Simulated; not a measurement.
# TaF3, a composed functional: a self-consistent calculation at fixed positions

Program: an electronic-structure code (development build), plane waves with its own PAW datasets. The system is an isolated atom, molecule or cluster in a periodic box.

## Input

Lengths are in Å, energies in eV and positions fractional. Keys for the starting density, mixing and convergence are left out.

```yaml
crystal:
  lattice:
    - [12.590276, 0.0, 0.0]
    - [0.0, 12.590276, 0.0]
    - [0.0, 0.0, 12.590276]
  atoms:
    - { symbol: Ta, position: [0.5, 0.5, 0.5] }
    - { symbol: F, position: [0.656431611, 0.5, 0.564264736] }
    - { symbol: F, position: [0.421784195, 0.635473749, 0.564264736] }
    - { symbol: F, position: [0.421784195, 0.364526251, 0.564264736] }
kpoints:
  mp_grid: { grid: [1, 1, 1], shift: [0.0, 0.0, 0.0] }
magnetization:
  spin_polarized: false
scf:
  occupations: { method: fermi_dirac }
  lower_state_search: "off"
hamiltonian:
  pseudopotentials: { kind: paw }
  xc: { exchange: r2scan, correlation: pbe }
basis:
  ecutwfc: 500
```

## Result

- Free energy: -12368.0694 eV per cell, -3092.0174 eV per atom (its zero depends on the PAW datasets)
- Energy extrapolated to zero smearing: -12368.0551 eV per cell
- Valence electrons: 34
- k-points at the start of the run: 1
- Spin: not polarised

Electrons near each atom are the smooth valence density's integral over a sphere (radii in Å: Ta 1.40, F 0.96). The spheres may overlap, only waves up to 11 Å⁻¹ are summed, and the values aren't ionic charges.

| Atom | Electrons |
|---|---|
| Ta 1 | 10.61 |
| F 2 | 6.64 |
| F 3 | 6.64 |
| F 4 | 6.64 |

Long-wave Fourier components of the smooth valence density, as its integral over the cell times exp(-iG·r), in electrons:

| h k l | d, Å | Re | Im |
|---|---|---|---|
| 0 0 1 | 12.590 | -31.3 | 8.37 |
| 0 1 0 | 12.590 | -28.2 | 0.00 |
| 1 0 0 | 12.590 | -28.2 | -0.81 |
| 0 1 1 | 8.903 | 26.1 | -6.34 |
| 0 1 -1 | 8.903 | 26.1 | 6.34 |
| 1 0 1 | 8.903 | 26.4 | -5.61 |
| 1 0 -1 | 8.903 | 25.8 | 7.07 |
| 1 1 0 | 8.903 | 23.3 | -1.49 |
| 1 -1 0 | 8.903 | 23.3 | -1.49 |
| 1 1 1 | 7.269 | -21.0 | 5.94 |
| 1 1 -1 | 7.269 | -22.1 | -3.24 |
| 1 -1 1 | 7.269 | -21.0 | 5.94 |
| 1 -1 -1 | 7.269 | -22.1 | -3.24 |
| 0 0 2 | 6.295 | 24.1 | -14.7 |

This state isn't known to be the ground state.
